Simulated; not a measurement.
# Cs2Au2Se4, PBE: a self-consistent calculation at fixed positions

Program: an electronic-structure code (development build), plane waves with its own PAW datasets. The cell is a known structure type with other elements put in, at an estimated volume. It was generated, and needn't be a real material.

## Input

Lengths are in Å, energies in eV and positions fractional. Keys for the starting density, mixing and convergence are left out.

```yaml
crystal:
  lattice:
    - [2.07722, 3.597847, 0.0]
    - [-2.07722, 3.597847, 0.0]
    - [0.0, 0.0, 16.510143]
  atoms:
    - { symbol: Cs, position: [0.3333, 0.3334, 0.25] }
    - { symbol: Cs, position: [0.6666, 0.6667, 0.75] }
    - { symbol: Au, position: [0.0, 0.0, 0.0] }
    - { symbol: Au, position: [0.0, 0.0, 0.5] }
    - { symbol: Se, position: [0.3333, 0.3334, 0.59251] }
    - { symbol: Se, position: [0.6666, 0.6667, 0.09251] }
    - { symbol: Se, position: [0.3333, 0.3334, 0.90749] }
    - { symbol: Se, position: [0.6667, 0.6667, 0.40749] }
kpoints:
  mp_grid: { grid: [5, 5, 1], shift: [0.0, 0.0, 0.5] }
magnetization:
  spin_polarized: false
scf:
  occupations: { method: cold, width: 0.0872 }
  lower_state_search: "off"
hamiltonian:
  pseudopotentials: { kind: paw }
  xc: pbe
basis:
  ecutwfc: 420
```

## Result

- Free energy: -59518.1614 eV per cell, -7439.7702 eV per atom (its zero depends on the PAW datasets)
- Energy extrapolated to zero smearing: -59518.1695 eV per cell
- Valence electrons: 120
- k-points at the start of the run: 13
- Spin: not polarised

Electrons near each atom are the smooth valence density's integral over a sphere (radii in Å: Cs 1.40, Au 1.40, Se 1.40). The spheres may overlap, only waves up to 11 Å⁻¹ are summed, and the values aren't ionic charges.

| Atom | Electrons |
|---|---|
| Cs 1 | 6.69 |
| Cs 2 | 6.69 |
| Au 3 | 17.57 |
| Au 4 | 17.57 |
| Se 5 | 14.81 |
| Se 6 | 14.81 |
| Se 7 | 14.81 |
| Se 8 | 14.81 |

Long-wave Fourier components of the smooth valence density, as its integral over the cell times exp(-iG·r), in electrons:

| h k l | d, Å | Re | Im |
|---|---|---|---|
| 0 0 2 | 8.255 | 44.4 | 0.00 |
| 0 0 4 | 4.128 | 3.17 | 0.00 |
| 0 1 0 | 3.598 | -1.52 | 0.01 |
| 1 0 0 | 3.598 | -1.51 | -0.01 |
| 1 1 0 | 3.598 | -1.51 | 0.00 |
| 0 1 1 | 3.515 | 15.9 | -0.01 |
| 0 1 -1 | 3.515 | -15.9 | 0.01 |
| 1 0 1 | 3.515 | 15.9 | 0.00 |
| 1 0 -1 | 3.515 | -15.9 | 0.00 |
| 1 1 1 | 3.515 | -15.9 | 0.00 |
| 1 1 -1 | 3.515 | 15.9 | -0.01 |
| 0 1 2 | 3.298 | 19.7 | 0.00 |
| 0 1 -2 | 3.298 | 19.7 | 0.00 |
| 1 0 2 | 3.298 | 19.7 | 0.01 |

This state isn't known to be the ground state.
